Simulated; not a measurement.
# K2Tm2S4, r2SCAN: a self-consistent calculation at fixed positions

Program: an electronic-structure code (development build), plane waves with its own PAW datasets. The cell is strained, with displaced atoms. It was generated, and needn't be a real material.

## Input

Lengths are in Å, energies in eV and positions fractional. Keys for the starting density, mixing and convergence are left out.

```yaml
crystal:
  lattice:
    - [6.014889, 3.395833, -0.095662]
    - [-2.065875, 3.501335, 0.003409]
    - [1.914262, 1.086785, 7.623844]
  atoms:
    - { symbol: K, position: [0.952917, 0.075144, 0.029274], spin: 0.0 }
    - { symbol: K, position: [0.426893, 0.56164, 0.992682], spin: 0.0 }
    - { symbol: Tm, position: [0.014908, 0.527536, 0.5062], spin: 2.0 }
    - { symbol: Tm, position: [0.54449, 0.970715, 0.467172], spin: -2.0 }
    - { symbol: S, position: [0.250535, 0.482074, 0.701451], spin: 0.0 }
    - { symbol: S, position: [0.786277, 0.000522, 0.696569], spin: 0.0 }
    - { symbol: S, position: [0.28754, 0.033476, 0.312219], spin: 0.0 }
    - { symbol: S, position: [0.712068, 0.488689, 0.319113], spin: 0.0 }
kpoints:
  mp_grid: { grid: [3, 5, 3], shift: [0.5, 0.0, 0.5] }
magnetization:
  spin_polarized: true
scf:
  occupations: { method: fermi_dirac }
hamiltonian:
  pseudopotentials: { kind: paw }
  xc: r2scan
basis:
  ecutwfc: 500
```

## Result

- Free energy: -32568.7854 eV per cell, -4071.0982 eV per atom (its zero depends on the PAW datasets)
- Energy extrapolated to zero smearing: -32568.7632 eV per cell
- Valence electrons: 88
- k-points at the start of the run: 23
- Spin: collinear
- Total spin moment of the cell: about 0.0 μB

Electrons near each atom are the smooth valence density's integral over a sphere (radii in Å: K 1.40, Tm 1.40, S 1.32). The spheres may overlap, only waves up to 11 Å⁻¹ are summed, and the values aren't ionic charges. The spin moments are the program's own, from other spheres that don't overlap.

| Atom | Electrons | Spin moment, μB |
|---|---|---|
| K 1 | 7.84 | 0.00 |
| K 2 | 7.86 | 0.00 |
| Tm 3 | 20.67 | 1.84 |
| Tm 4 | 20.89 | -1.87 |
| S 5 | 5.37 | 0.01 |
| S 6 | 5.36 | 0.00 |
| S 7 | 5.44 | 0.00 |
| S 8 | 5.55 | 0.00 |

Long-wave Fourier components of the smooth valence density, as its integral over the cell times exp(-iG·r), in electrons:

| h k l | d, Å | Re | Im |
|---|---|---|---|
| 0 0 1 | 7.654 | -34.0 | -4.12 |
| 1 0 0 | 6.662 | -0.17 | 2.41 |
| 1 0 1 | 5.847 | 1.65 | 1.42 |
| 1 0 -1 | 4.474 | -1.90 | -10.4 |
| 0 1 0 | 4.065 | -0.30 | 4.36 |
| 0 0 2 | 3.827 | 34.0 | 5.11 |
| 1 0 2 | 3.777 | 1.22 | -10.2 |
| 0 1 1 | 3.592 | -0.44 | -11.3 |
| 0 1 -1 | 3.588 | 0.71 | -0.60 |
| 1 -1 0 | 3.499 | -22.4 | 14.4 |
| 1 1 0 | 3.441 | -21.7 | 5.76 |
| 2 0 1 | 3.400 | -20.5 | 15.4 |
| 1 -1 1 | 3.362 | 28.3 | 5.05 |
| 2 0 0 | 3.331 | 26.4 | -2.96 |

This state isn't known to be the ground state. An open f shell has many self-consistent states, and a run often ends in a higher one.
